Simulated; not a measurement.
# Yb2Ni4, a composed functional: a self-consistent calculation at fixed positions

Program: an electronic-structure code (development build), plane waves with its own PAW datasets. The cell is a known structure type with other elements put in, at an estimated volume. It was generated, and needn't be a real material.

## Input

Lengths are in Å, energies in eV and positions fractional. Keys for the starting density, mixing and convergence are left out.

```yaml
crystal:
  lattice:
    - [0.0, 3.518174, 3.518174]
    - [3.518174, 0.0, 3.518174]
    - [3.518174, 3.518174, 0.0]
  atoms:
    - { symbol: Yb, position: [0.0, 0.0, 0.0] }
    - { symbol: Yb, position: [0.25, 0.25, 0.25] }
    - { symbol: Ni, position: [0.625, 0.625, 0.625] }
    - { symbol: Ni, position: [0.125, 0.625, 0.625] }
    - { symbol: Ni, position: [0.625, 0.625, 0.125] }
    - { symbol: Ni, position: [0.625, 0.125, 0.625] }
kpoints:
  mp_grid: { grid: [3, 3, 3], shift: [0, 0, 0] }
magnetization:
  spin_polarized: false
scf:
  occupations: { method: fermi_dirac }
hamiltonian:
  pseudopotentials: { kind: paw }
  xc:
    exchange: pbe
    correlation: pbe
    exx: [{ coeff: 0.151, omega: 1.1 }, { coeff: 0.054 }]
basis:
  ecutwfc: 420
```

## Result

The hybrid ran on the mesh above. Its free energy and density were then corrected to a 5×5×5 mesh, by adding the change that a PBE run showed between the two meshes.

- Free energy: -50943.5170 eV per cell, -8490.5862 eV per atom (its zero depends on the PAW datasets)
- Valence electrons: 120
- k-points at the start of the run: 4
- Spin: not polarised

Electrons near each atom are the smooth valence density's integral over a sphere (radii in Å: Yb 1.40, Ni 1.38). The spheres may overlap, only waves up to 11 Å⁻¹ are summed, and the values aren't ionic charges.

| Atom | Electrons |
|---|---|
| Yb 1 | 22.17 |
| Yb 2 | 22.17 |
| Ni 3 | 17.87 |
| Ni 4 | 17.87 |
| Ni 5 | 17.87 |
| Ni 6 | 17.87 |

Long-wave Fourier components of the smooth valence density, as its integral over the cell times exp(-iG·r), in electrons:

| h k l | d, Å | Re | Im |
|---|---|---|---|
| 1 1 1 | 4.062 | -2.62 | -2.62 |
| 0 1 0 | 4.062 | -2.62 | 2.62 |
| 1 0 0 | 4.062 | -2.62 | 2.62 |
| 0 0 1 | 4.062 | -2.62 | 2.62 |
| 1 1 2 | 2.488 | 29.0 | 0.00 |
| 1 -1 0 | 2.488 | 29.0 | 0.00 |
| 0 1 -1 | 2.488 | 29.0 | 0.00 |
| 1 0 -1 | 2.488 | 29.0 | 0.00 |
| 1 2 1 | 2.488 | 29.0 | 0.00 |
| 2 1 1 | 2.488 | 29.0 | 0.00 |
| 0 2 1 | 2.122 | 28.2 | 28.2 |
| 1 2 2 | 2.122 | 28.2 | -28.2 |
| 1 -1 1 | 2.122 | 28.2 | -28.2 |
| 1 -1 -1 | 2.122 | 28.2 | 28.2 |

This state isn't known to be the ground state.
